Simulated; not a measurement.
# Mo2Sb2, PBE +U: a self-consistent calculation at fixed positions

Program: an electronic-structure code (development build), plane waves with its own PAW datasets. The cell is a known structure type with other elements put in, at an estimated volume. It was generated, and needn't be a real material.

## Input

Lengths are in Å, energies in eV and positions fractional. Keys for the starting density, mixing and convergence are left out.

```yaml
crystal:
  lattice:
    - [2.84592425, 2.84592425, 0.0]
    - [-2.84592425, 2.84592425, 0.0]
    - [0.0, 0.0, 5.6918485]
  atoms:
    - { symbol: Mo, position: [0.0, 0.0, 0.0], spin: 3.0 }
    - { symbol: Mo, position: [0.5, 0.5, 0.5], spin: 3.0 }
    - { symbol: Sb, position: [0.0, 0.0, 0.5] }
    - { symbol: Sb, position: [0.5, 0.5, 0.0] }
kpoints:
  mp_grid: { grid: [5, 5, 3], shift: [0.5, 0.5, 0.5] }
magnetization:
  spin_polarized: true
scf:
  occupations: { method: fermi_dirac, width: 0.0335 }
hamiltonian:
  pseudopotentials: { kind: paw }
  xc: pbe
  hubbard:
    projectors: all-electron-ortho-atomic
    sites: [{ species: Mo, l: d, u_eff: 2.51 }]
basis:
  ecutwfc: 420
```

## Result

- Free energy: -22874.1342 eV per cell, -5718.5335 eV per atom (its zero depends on the PAW datasets)
- Energy extrapolated to zero smearing: -22874.1308 eV per cell
- Valence electrons: 58
- k-points at the start of the run: 12
- Spin: collinear
- Total spin moment of the cell: about 6.0 μB

Electrons near each atom are the smooth valence density's integral over a sphere (radii in Å: Mo 1.40, Sb 1.40). The spheres may overlap, only waves up to 11 Å⁻¹ are summed, and the values aren't ionic charges. The spin moments are the program's own, from other spheres that don't overlap.

| Atom | Electrons | Spin moment, μB |
|---|---|---|
| Mo 1 | 12.47 | 2.62 |
| Mo 2 | 12.47 | 2.62 |
| Sb 3 | 13.31 | -0.16 |
| Sb 4 | 13.31 | -0.16 |

Long-wave Fourier components of the smooth valence density, as its integral over the cell times exp(-iG·r), in electrons:

| h k l | d, Å | Re | Im |
|---|---|---|---|
| 0 1 1 | 3.286 | -2.25 | 0.00 |
| 0 1 -1 | 3.286 | -2.25 | 0.00 |
| 1 0 1 | 3.286 | -2.25 | 0.00 |
| 1 0 -1 | 3.286 | -2.25 | 0.00 |
| 0 0 2 | 2.846 | 31.5 | 0.00 |
| 1 1 0 | 2.846 | 31.5 | 0.00 |
| 1 -1 0 | 2.846 | 31.5 | 0.00 |
| 0 2 0 | 2.012 | 20.7 | 0.00 |
| 1 1 2 | 2.012 | 20.7 | 0.00 |
| 1 1 -2 | 2.012 | 20.7 | 0.00 |
| 1 -1 2 | 2.012 | 20.7 | 0.00 |
| 1 -1 -2 | 2.012 | 20.7 | 0.00 |
| 2 0 0 | 2.012 | 20.7 | 0.00 |
| 2 -1 1 | 1.716 | -3.10 | 0.00 |

This state isn't known to be the ground state.
